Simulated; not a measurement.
# Ge4Zr4Dy4, a composed functional: a self-consistent calculation at fixed positions

Program: an electronic-structure code (development build), plane waves with its own PAW datasets. The cell is a known structure type with other elements put in, at an estimated volume. It was generated, and needn't be a real material.

## Input

Lengths are in Å, energies in eV and positions fractional. Keys for the starting density, mixing and convergence are left out.

```yaml
crystal:
  lattice:
    - [7.305729, 0.0, 0.0]
    - [0.0, 4.250342, 0.0]
    - [0.0, 0.0, 8.401017]
  atoms:
    - { symbol: Ge, position: [0.277, 0.25, 0.375] }
    - { symbol: Ge, position: [0.223, 0.75, 0.875] }
    - { symbol: Ge, position: [0.777, 0.25, 0.125] }
    - { symbol: Ge, position: [0.723, 0.75, 0.625] }
    - { symbol: Zr, position: [0.116, 0.25, 0.0803] }
    - { symbol: Zr, position: [0.384, 0.75, 0.5803] }
    - { symbol: Zr, position: [0.616, 0.25, 0.4197] }
    - { symbol: Zr, position: [0.884, 0.75, 0.9197] }
    - { symbol: Dy, position: [0.022, 0.25, 0.676] }
    - { symbol: Dy, position: [0.478, 0.75, 0.176] }
    - { symbol: Dy, position: [0.522, 0.25, 0.824] }
    - { symbol: Dy, position: [0.978, 0.75, 0.324] }
kpoints:
  mp_grid: { grid: [3, 4, 2], shift: [0.0, 0.0, 0.5] }
magnetization:
  spin_polarized: false
scf:
  occupations: { method: fermi_dirac }
  lower_state_search: standard
hamiltonian:
  pseudopotentials: { kind: paw }
  xc: { exchange: r2scan, correlation: pbesol }
basis:
  ecutwfc: 500
```

## Result

- Free energy: -76546.1381 eV per cell, -6378.8448 eV per atom (its zero depends on the PAW datasets)
- Energy extrapolated to zero smearing: -76545.4590 eV per cell
- Valence electrons: 184
- k-points at the start of the run: 12 (the crystal's symmetry wasn't imposed)
- Spin: not polarised

Electrons near each atom are the smooth valence density's integral over a sphere (radii in Å: Ge 1.40, Zr 1.40, Dy 1.40). The spheres may overlap, only waves up to 11 Å⁻¹ are summed, and the values aren't ionic charges.

| Atom | Electrons |
|---|---|
| Ge 1 | 13.41 |
| Ge 2 | 13.41 |
| Ge 3 | 13.41 |
| Ge 4 | 13.41 |
| Zr 5 | 10.20 |
| Zr 6 | 10.20 |
| Zr 7 | 10.20 |
| Zr 8 | 10.20 |
| Dy 9 | 17.91 |
| Dy 10 | 17.91 |
| Dy 11 | 17.91 |
| Dy 12 | 17.91 |

Long-wave Fourier components of the smooth valence density, as its integral over the cell times exp(-iG·r), in electrons:

| h k l | d, Å | Re | Im |
|---|---|---|---|
| 1 0 1 | 5.513 | 0.72 | 0.00 |
| 1 0 -1 | 5.513 | 0.72 | 0.00 |
| 0 0 2 | 4.200 | -19.3 | 0.00 |
| 0 1 1 | 3.793 | 6.47 | 0.00 |
| 0 1 -1 | 3.793 | -6.51 | 0.00 |
| 2 0 0 | 3.653 | 17.6 | 0.00 |
| 1 0 2 | 3.642 | 20.1 | 0.00 |
| 1 0 -2 | 3.642 | -20.1 | 0.00 |
| 1 1 1 | 3.366 | 16.9 | 0.00 |
| 1 1 -1 | 3.366 | 16.8 | 0.00 |
| 1 -1 1 | 3.366 | -16.8 | 0.00 |
| 1 -1 -1 | 3.366 | -16.9 | 0.00 |
| 2 0 1 | 3.350 | 10.2 | 0.00 |
| 2 0 -1 | 3.350 | -10.2 | 0.00 |

This state isn't known to be the ground state.
